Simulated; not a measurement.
# Cu2La2Se2O2, r2SCAN +U: a self-consistent calculation at fixed positions

Program: an electronic-structure code (development build), plane waves with its own PAW datasets. The cell is strained, with displaced atoms. It was generated, and needn't be a real material.

## Input

Lengths are in Å, energies in eV and positions fractional. Keys for the starting density, mixing and convergence are left out.

```yaml
crystal:
  lattice:
    - [3.915448, 0.032413, 0.058027]
    - [0.032413, 4.059426, 0.021599]
    - [0.125518, 0.046721, 9.18479]
  atoms:
    - { symbol: Cu, position: [0.269456, 0.694288, 0.504672] }
    - { symbol: Cu, position: [0.776195, 0.229392, 0.496741] }
    - { symbol: La, position: [0.27593, 0.175732, 0.135958] }
    - { symbol: La, position: [0.728922, 0.774117, 0.855645] }
    - { symbol: Se, position: [0.29643, 0.279788, 0.649665] }
    - { symbol: Se, position: [0.750023, 0.719584, 0.312937] }
    - { symbol: O, position: [0.209411, 0.783282, 0.971753] }
    - { symbol: O, position: [0.748352, 0.316162, 0.9991] }
kpoints:
  mp_grid: { grid: [5, 5, 2], shift: [0.0, 0.0, 0.0] }
magnetization:
  spin_polarized: true
scf:
  occupations: { method: methfessel_paxton, width: 0.2849 }
hamiltonian:
  pseudopotentials: { kind: paw }
  xc: r2scan
  hubbard:
    projectors: all-electron-ortho-atomic
    sites: [{ species: Cu, l: d, u_eff: 6.64 }]
basis:
  ecutwfc: 500
```

## Result

- Free energy: -37895.5783 eV per cell, -4736.9473 eV per atom (its zero depends on the PAW datasets)
- Energy extrapolated to zero smearing: -37895.5783 eV per cell
- Valence electrons: 104
- k-points at the start of the run: 26
- Spin: collinear, with every site's spin moment under 0.01 μB

Electrons near each atom are the smooth valence density's integral over a sphere (radii in Å: Cu 1.40, La 1.40, Se 1.40, O 0.95). The spheres may overlap, only waves up to 11 Å⁻¹ are summed, and the values aren't ionic charges.

| Atom | Electrons |
|---|---|
| Cu 1 | 18.73 |
| Cu 2 | 18.59 |
| La 3 | 8.27 |
| La 4 | 8.37 |
| Se 5 | 15.40 |
| Se 6 | 15.18 |
| O 7 | 5.80 |
| O 8 | 5.74 |

Long-wave Fourier components of the smooth valence density, as its integral over the cell times exp(-iG·r), in electrons:

| h k l | d, Å | Re | Im |
|---|---|---|---|
| 0 0 1 | 9.182 | -27.7 | -0.20 |
| 0 0 2 | 4.591 | 28.0 | -1.69 |
| 0 1 0 | 4.059 | -5.73 | 0.05 |
| 1 0 0 | 3.914 | -3.41 | 0.67 |
| 0 1 1 | 3.726 | 18.2 | 2.76 |
| 0 1 -1 | 3.699 | -4.73 | 4.58 |
| 1 0 1 | 3.638 | 15.9 | -0.32 |
| 1 0 -1 | 3.564 | -12.6 | 4.93 |
| 0 0 3 | 3.061 | -7.31 | 9.99 |
| 0 1 2 | 3.056 | -28.3 | -5.69 |
| 0 1 -2 | 3.026 | 23.2 | -5.54 |
| 1 0 2 | 3.021 | -22.8 | -0.85 |
| 1 0 -2 | 2.938 | 27.8 | -8.14 |
| 1 1 0 | 2.840 | 9.85 | 3.04 |

This state isn't known to be the ground state.
